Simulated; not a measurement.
# Pr2O4, PBE +U: a self-consistent calculation at fixed positions

Program: an electronic-structure code (development build), plane waves with its own PAW datasets. The cell is a known structure type with other elements put in, at an estimated volume. It was generated, and needn't be a real material.

## Input

Lengths are in Å, energies in eV and positions fractional. Keys for the starting density, mixing and convergence are left out.

```yaml
crystal:
  lattice:
    - [2.72988101, 2.72988101, 0.0]
    - [-2.72988101, 2.72988101, 0.0]
    - [0.0, 0.0, 5.45976203]
  symmetry: { detect: false, time_reversal: true }
  atoms:
    - { symbol: Pr, position: [0.0, 0.0, 0.0], spin: 1.0 }
    - { symbol: Pr, position: [0.5, 0.5, 0.5], spin: -1.0 }
    - { symbol: O, position: [0.5, 0.0, 0.25] }
    - { symbol: O, position: [0.0, 0.5, 0.75] }
    - { symbol: O, position: [0.5, 0.0, 0.75] }
    - { symbol: O, position: [0.0, 0.5, 0.25] }
kpoints:
  mp_grid: { grid: [5, 5, 4], shift: [0.5, 0.5, 0.0] }
magnetization:
  spin_polarized: true
scf:
  occupations: { method: fermi_dirac, width: 0.0865 }
  lower_state_search: "off"
hamiltonian:
  pseudopotentials: { kind: paw }
  xc: pbe
  hubbard:
    projectors: all-electron-ortho-atomic
    sites: [{ l: f, u_eff: 5.5, site: 0 }, { l: f, u_eff: 5.5, site: 1 }]
basis:
  ecutwfc: 420
```

## Result

- Free energy: -16143.6645 eV per cell, -2690.6108 eV per atom (its zero depends on the PAW datasets)
- Energy extrapolated to zero smearing: -16143.6629 eV per cell
- Valence electrons: 50
- k-points at the start of the run: 51
- Spin: collinear
- Total spin moment of the cell: about 0.0 μB

Electrons near each atom are the smooth valence density's integral over a sphere (radii in Å: Pr 1.40, O 0.95). The spheres may overlap, only waves up to 11 Å⁻¹ are summed, and the values aren't ionic charges. The spin moments are the program's own, from other spheres that don't overlap.

| Atom | Electrons | Spin moment, μB |
|---|---|---|
| Pr 1 | 10.38 | 1.17 |
| Pr 2 | 10.38 | -1.17 |
| O 3 | 5.68 | 0.00 |
| O 4 | 5.68 | 0.00 |
| O 5 | 5.68 | 0.00 |
| O 6 | 5.68 | 0.00 |

Long-wave Fourier components of the smooth valence density, as its integral over the cell times exp(-iG·r), in electrons:

| h k l | d, Å | Re | Im |
|---|---|---|---|
| 0 1 1 | 3.152 | 11.8 | 0.00 |
| 0 1 -1 | 3.152 | 11.8 | 0.00 |
| 1 0 1 | 3.152 | 11.8 | 0.00 |
| 1 0 -1 | 3.152 | 11.8 | 0.00 |
| 0 0 2 | 2.730 | -7.62 | 0.00 |
| 1 1 0 | 2.730 | -7.62 | 0.00 |
| 1 -1 0 | 2.730 | -7.61 | 0.00 |
| 1 1 2 | 1.930 | 15.5 | 0.00 |
| 1 1 -2 | 1.930 | 15.5 | 0.00 |
| 1 -1 2 | 1.930 | 15.5 | 0.00 |
| 1 -1 -2 | 1.930 | 15.5 | 0.00 |
| 0 2 0 | 1.930 | 15.5 | 0.00 |
| 2 0 0 | 1.930 | 15.5 | 0.00 |
| 0 2 1 | 1.820 | 0.03 | 0.00 |

This state isn't known to be the ground state. An open f shell has many self-consistent states, and a run often ends in a higher one.
